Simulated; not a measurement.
# Ca2Ce2Ge2H2, PBE: a self-consistent calculation at fixed positions

Program: an electronic-structure code (development build), plane waves with its own PAW datasets. The cell is a known structure type with other elements put in, at an estimated volume. It was generated, and needn't be a real material.

## Input

Lengths are in Å, energies in eV and positions fractional. Keys for the starting density, mixing and convergence are left out.

```yaml
crystal:
  lattice:
    - [4.42907055, 0.0, 0.0]
    - [0.0, 4.42907055, 0.0]
    - [0.0, 0.0, 8.59309518]
  atoms:
    - { symbol: Ca, position: [0.25, 0.25, 0.15473] }
    - { symbol: Ca, position: [0.75, 0.75, 0.84527] }
    - { symbol: Ce, position: [0.75, 0.25, 0.5] }
    - { symbol: Ce, position: [0.25, 0.75, 0.5] }
    - { symbol: Ge, position: [0.25, 0.25, 0.65441] }
    - { symbol: Ge, position: [0.75, 0.75, 0.34559] }
    - { symbol: H, position: [0.75, 0.25, 0.0] }
    - { symbol: H, position: [0.25, 0.75, 0.0] }
kpoints:
  mp_grid: { grid: [4, 4, 2], shift: [0.0, 0.0, 0.5] }
magnetization:
  spin_polarized: true
scf:
  occupations: { method: fermi_dirac }
hamiltonian:
  pseudopotentials: { kind: paw }
  xc: pbe
basis:
  ecutwfc: 420
```

## Result

- Free energy: -25405.9270 eV per cell, -3175.7409 eV per atom (its zero depends on the PAW datasets)
- Energy extrapolated to zero smearing: -25405.8168 eV per cell
- Valence electrons: 74
- k-points at the start of the run: 6
- Spin: collinear, with every site's spin moment under 0.01 μB

Electrons near each atom are the smooth valence density's integral over a sphere (radii in Å: Ca 1.40, Ce 1.40, Ge 1.40, H 0.66). The spheres may overlap, only waves up to 11 Å⁻¹ are summed, and the values aren't ionic charges.

| Atom | Electrons |
|---|---|
| Ca 1 | 8.33 |
| Ca 2 | 8.33 |
| Ce 3 | 9.92 |
| Ce 4 | 9.92 |
| Ge 5 | 13.47 |
| Ge 6 | 13.47 |
| H 7 | 0.61 |
| H 8 | 0.61 |

Long-wave Fourier components of the smooth valence density, as its integral over the cell times exp(-iG·r), in electrons:

| h k l | d, Å | Re | Im |
|---|---|---|---|
| 0 0 1 | 8.593 | -24.0 | 0.00 |
| 0 0 2 | 4.296 | 3.04 | 0.00 |
| 0 1 1 | 3.937 | 7.22 | 0.00 |
| 0 1 -1 | 3.937 | -7.22 | 0.00 |
| 1 0 1 | 3.937 | 7.22 | 0.00 |
| 1 0 -1 | 3.937 | -7.22 | 0.00 |
| 1 1 0 | 3.132 | -20.0 | 0.00 |
| 1 -1 0 | 3.132 | 20.0 | 0.00 |
| 0 1 2 | 3.084 | -29.1 | 0.00 |
| 0 1 -2 | 3.084 | 29.1 | 0.00 |
| 1 0 2 | 3.084 | -29.1 | 0.00 |
| 1 0 -2 | 3.084 | 29.1 | 0.00 |
| 1 1 1 | 2.942 | -2.54 | 0.00 |
| 1 1 -1 | 2.942 | -2.54 | 0.00 |

This state isn't known to be the ground state. An open f shell has many self-consistent states, and a run often ends in a higher one.
